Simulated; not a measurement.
# Pt6B2Pr2, PBE +U: a self-consistent calculation at fixed positions

Program: an electronic-structure code (development build), plane waves with its own PAW datasets. The cell matches entry 1511302 of the Crystallography Open Database, at 1.005 times its volume per atom.

## Input

Lengths are in Å, energies in eV and positions fractional. Keys for the starting density, mixing and convergence are left out.

```yaml
crystal:
  lattice:
    - [4.00207228, 0.0, 0.0]
    - [0.0, 8.00414456, 0.0]
    - [0.0, 0.0, 5.0699594]
  atoms:
    - { symbol: Pt, position: [0.0, 0.25, 0.5] }
    - { symbol: Pt, position: [0.0, 0.75, 0.5] }
    - { symbol: Pt, position: [0.5, 0.0, 0.5] }
    - { symbol: Pt, position: [0.5, 0.5, 0.5] }
    - { symbol: B, position: [0.5, 0.25, 0.665] }
    - { symbol: B, position: [0.5, 0.75, 0.665] }
    - { symbol: Pr, position: [0.0, 0.0, 0.0], spin: 2.0 }
    - { symbol: Pr, position: [0.0, 0.5, 0.0], spin: 2.0 }
    - { symbol: Pt, position: [0.5, 0.25, 0.1076] }
    - { symbol: Pt, position: [0.5, 0.75, 0.1076] }
kpoints:
  mp_grid: { grid: [5, 3, 4], shift: [0.5, 0.5, 0.5] }
magnetization:
  spin_polarized: true
scf:
  occupations: { method: gaussian, width: 0.028 }
hamiltonian:
  pseudopotentials: { kind: paw }
  xc: pbe
  hubbard:
    projectors: all-electron-ortho-atomic
    sites: [{ species: Pr, l: f, u_eff: 5.12 }]
basis:
  ecutwfc: 420
```

## Result

- Free energy: -89326.0741 eV per cell, -8932.6074 eV per atom (its zero depends on the PAW datasets)
- Energy extrapolated to zero smearing: -89326.0735 eV per cell
- Valence electrons: 140
- k-points at the start of the run: 12
- Spin: collinear
- Total spin moment of the cell: about 4.1 μB

Electrons near each atom are the smooth valence density's integral over a sphere (radii in Å: Pt 1.40, B 1.15, Pr 1.40). The spheres may overlap, only waves up to 11 Å⁻¹ are summed, and the values aren't ionic charges. The spin moments are the program's own, from other spheres that don't overlap.

| Atom | Electrons | Spin moment, μB |
|---|---|---|
| Pt 1 | 17.19 | -0.01 |
| Pt 2 | 17.19 | -0.01 |
| Pt 3 | 17.18 | -0.01 |
| Pt 4 | 17.18 | -0.01 |
| B 5 | 3.08 | 0.00 |
| B 6 | 3.08 | 0.00 |
| Pr 7 | 10.48 | 1.98 |
| Pr 8 | 10.48 | 1.98 |
| Pt 9 | 17.22 | -0.01 |
| Pt 10 | 17.22 | -0.01 |

Long-wave Fourier components of the smooth valence density, as its integral over the cell times exp(-iG·r), in electrons:

| h k l | d, Å | Re | Im |
|---|---|---|---|
| 0 0 1 | 5.070 | -19.9 | -14.7 |
| 0 2 0 | 4.002 | -15.0 | 0.00 |
| 1 0 0 | 4.002 | -15.0 | 0.00 |
| 0 2 1 | 3.141 | -4.53 | 11.6 |
| 0 2 -1 | 3.141 | -4.53 | -11.6 |
| 1 0 1 | 3.141 | -4.52 | 11.6 |
| 1 0 -1 | 3.141 | -4.52 | -11.6 |
| 1 2 0 | 2.830 | -7.82 | 0.00 |
| 1 -2 0 | 2.830 | -7.82 | 0.00 |
| 0 0 2 | 2.535 | 47.7 | -19.5 |
| 1 2 1 | 2.471 | 55.8 | -9.38 |
| 1 2 -1 | 2.471 | 55.8 | 9.38 |
| 1 -2 1 | 2.471 | 55.8 | -9.38 |
| 1 -2 -1 | 2.471 | 55.8 | 9.38 |

This state isn't known to be the ground state. An open f shell has many self-consistent states, and a run often ends in a higher one.
